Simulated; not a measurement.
# Ni8Sn4V4, r2SCAN: a self-consistent calculation at fixed positions

Program: an electronic-structure code (development build), plane waves with its own PAW datasets. The cell is a slab in vacuum. It was generated, and needn't be a real material.

## Input

Lengths are in Å, energies in eV and positions fractional. Keys for the starting density, mixing and convergence are left out.

```yaml
crystal:
  lattice:
    - [5.737232, 0.0, 0.0]
    - [-0.037506, 6.887321, 0.0]
    - [0.0, 0.0, 21.12330551]
  atoms:
    - { symbol: Ni, position: [0.474547, 0.996147, 0.59406682] }
    - { symbol: Ni, position: [0.464235, 0.479324, 0.59728689] }
    - { symbol: Ni, position: [0.00573, 0.013945, 0.47017326] }
    - { symbol: Ni, position: [0.008128, 0.487752, 0.47695147] }
    - { symbol: Sn, position: [0.245153, 0.211316, 0.40424713] }
    - { symbol: Sn, position: [0.752395, 0.76582, 0.41147652] }
    - { symbol: Sn, position: [0.701088, 0.246281, 0.52295211] }
    - { symbol: Sn, position: [0.251195, 0.731363, 0.53919646] }
    - { symbol: V, position: [0.227723, 0.75514, 0.40239914] }
    - { symbol: V, position: [0.764706, 0.226703, 0.40716991] }
    - { symbol: V, position: [0.829955, 0.724475, 0.52910794] }
    - { symbol: V, position: [0.274957, 0.201347, 0.53392012] }
    - { symbol: Ni, position: [0.014053, 0.009295, 0.59760086] }
    - { symbol: Ni, position: [0.500865, 0.528357, 0.46457306] }
    - { symbol: Ni, position: [0.541416, 0.980392, 0.46145435] }
    - { symbol: Ni, position: [0.988147, 0.46739, 0.58826389] }
kpoints:
  mp_grid: { grid: [3, 3, 1], shift: [0.5, 0.0, 0.0] }
magnetization:
  spin_polarized: false
scf:
  occupations: { method: fermi_dirac, width: 0.0116 }
  lower_state_search: "off"
hamiltonian:
  pseudopotentials: { kind: paw }
  xc: r2scan
efield:
  axis: 3
  dipole_correction: true
  amplitude: 0.042
basis:
  ecutwfc: 500
```

## Result

- Free energy: -82572.0758 eV per cell, -5160.7547 eV per atom (its zero depends on the PAW datasets)
- Energy extrapolated to zero smearing: -82572.0705 eV per cell
- Valence electrons: 252
- k-points at the start of the run: 5
- Spin: not polarised

Electrons near each atom are the smooth valence density's integral over a sphere (radii in Å: Ni 1.38, Sn 1.40, V 1.40). The spheres may overlap, only waves up to 11 Å⁻¹ are summed, and the values aren't ionic charges.

| Atom | Electrons |
|---|---|
| Ni 1 | 17.57 |
| Ni 2 | 17.39 |
| Ni 3 | 18.15 |
| Ni 4 | 17.98 |
| Sn 5 | 12.43 |
| Sn 6 | 12.71 |
| Sn 7 | 12.77 |
| Sn 8 | 12.70 |
| V 9 | 11.86 |
| V 10 | 12.08 |
| V 11 | 12.49 |
| V 12 | 12.45 |
| Ni 13 | 17.42 |
| Ni 14 | 17.78 |
| Ni 15 | 18.23 |
| Ni 16 | 17.60 |

Long-wave Fourier components of the smooth valence density, as its integral over the cell times exp(-iG·r), in electrons:

| h k l | d, Å | Re | Im |
|---|---|---|---|
| 0 0 1 | 21.123 | -226 | 6.63 |
| 0 0 2 | 10.562 | 158 | -9.98 |
| 0 0 3 | 7.041 | -72.9 | 7.56 |
| 0 1 0 | 6.887 | 7.41 | -3.22 |
| 0 1 1 | 6.548 | -2.46 | -1.25 |
| 0 1 -1 | 6.548 | -8.84 | 6.05 |
| 0 1 2 | 5.769 | -4.20 | 6.07 |
| 0 1 -2 | 5.769 | 6.51 | -6.81 |
| 1 0 0 | 5.737 | 4.26 | -5.42 |
| 1 0 1 | 5.537 | 1.46 | 3.65 |
| 1 0 -1 | 5.537 | -10.0 | 3.35 |
| 0 0 4 | 5.281 | -1.36 | 1.35 |
| 1 0 2 | 5.041 | -5.98 | 0.27 |
| 1 0 -2 | 5.041 | 14.7 | 2.39 |

This state isn't known to be the ground state.
